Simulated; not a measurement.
# CsAg2Li4Sb, PBE: a self-consistent calculation at fixed positions

Program: an electronic-structure code (development build), plane waves with its own PAW datasets. The cell is a known structure type with other elements put in, at an estimated volume. It was generated, and needn't be a real material.

## Input

Lengths are in Å, energies in eV and positions fractional. Keys for the starting density, mixing and convergence are left out.

```yaml
crystal:
  lattice:
    - [-3.284725, 3.284725, 4.025052]
    - [3.284725, -3.284725, 4.025052]
    - [3.284725, 3.284725, -4.025052]
  atoms:
    - { symbol: Cs, position: [0.0, 0.0, 0.0] }
    - { symbol: Ag, position: [0.75, 0.25, 0.5] }
    - { symbol: Ag, position: [0.25, 0.75, 0.5] }
    - { symbol: Li, position: [0.857, 0.459, 0.0] }
    - { symbol: Li, position: [0.541, 0.541, 0.398] }
    - { symbol: Li, position: [0.459, 0.857, 0.0] }
    - { symbol: Li, position: [0.143, 0.143, 0.602] }
    - { symbol: Sb, position: [0.5, 0.5, 0.0] }
kpoints:
  mp_grid: { grid: [4, 4, 4], shift: [0.5, 0.5, 0.5] }
magnetization:
  spin_polarized: false
scf:
  occupations: { method: fermi_dirac }
  lower_state_search: "off"
hamiltonian:
  pseudopotentials: { kind: paw }
  xc: pbe
basis:
  ecutwfc: 420
```

## Result

- Free energy: -28152.6424 eV per cell, -3519.0803 eV per atom (its zero depends on the PAW datasets)
- Energy extrapolated to zero smearing: -28152.6233 eV per cell
- Valence electrons: 74
- k-points at the start of the run: 11
- Spin: not polarised

Electrons near each atom are the smooth valence density's integral over a sphere (radii in Å: Cs 1.40, Ag 1.40, Li 1.40, Sb 1.40). The spheres may overlap, only waves up to 11 Å⁻¹ are summed, and the values aren't ionic charges.

| Atom | Electrons |
|---|---|
| Cs 1 | 6.71 |
| Ag 2 | 18.08 |
| Ag 3 | 18.08 |
| Li 4 | 3.09 |
| Li 5 | 3.09 |
| Li 6 | 3.09 |
| Li 7 | 3.09 |
| Sb 8 | 13.39 |

Long-wave Fourier components of the smooth valence density, as its integral over the cell times exp(-iG·r), in electrons:

| h k l | d, Å | Re | Im |
|---|---|---|---|
| 0 1 0 | 5.090 | -8.24 | 0.00 |
| 0 1 -1 | 5.090 | -8.24 | 0.00 |
| 1 0 0 | 5.090 | -8.24 | 0.00 |
| 1 0 -1 | 5.090 | -8.24 | 0.00 |
| 0 0 1 | 4.645 | -13.6 | 0.00 |
| 1 -1 0 | 4.645 | -13.6 | 0.00 |
| 1 1 -1 | 4.025 | -17.8 | 0.00 |
| 1 -1 1 | 3.285 | 34.0 | 0.00 |
| 1 -1 -1 | 3.285 | 34.0 | 0.00 |
| 0 2 -1 | 3.042 | 37.2 | 6.02 |
| 1 1 0 | 3.042 | 37.2 | -6.02 |
| 1 1 -2 | 3.042 | 37.2 | -6.02 |
| 2 0 -1 | 3.042 | 37.2 | 6.02 |
| 0 1 1 | 2.760 | -4.75 | 3.31 |

This state isn't known to be the ground state.
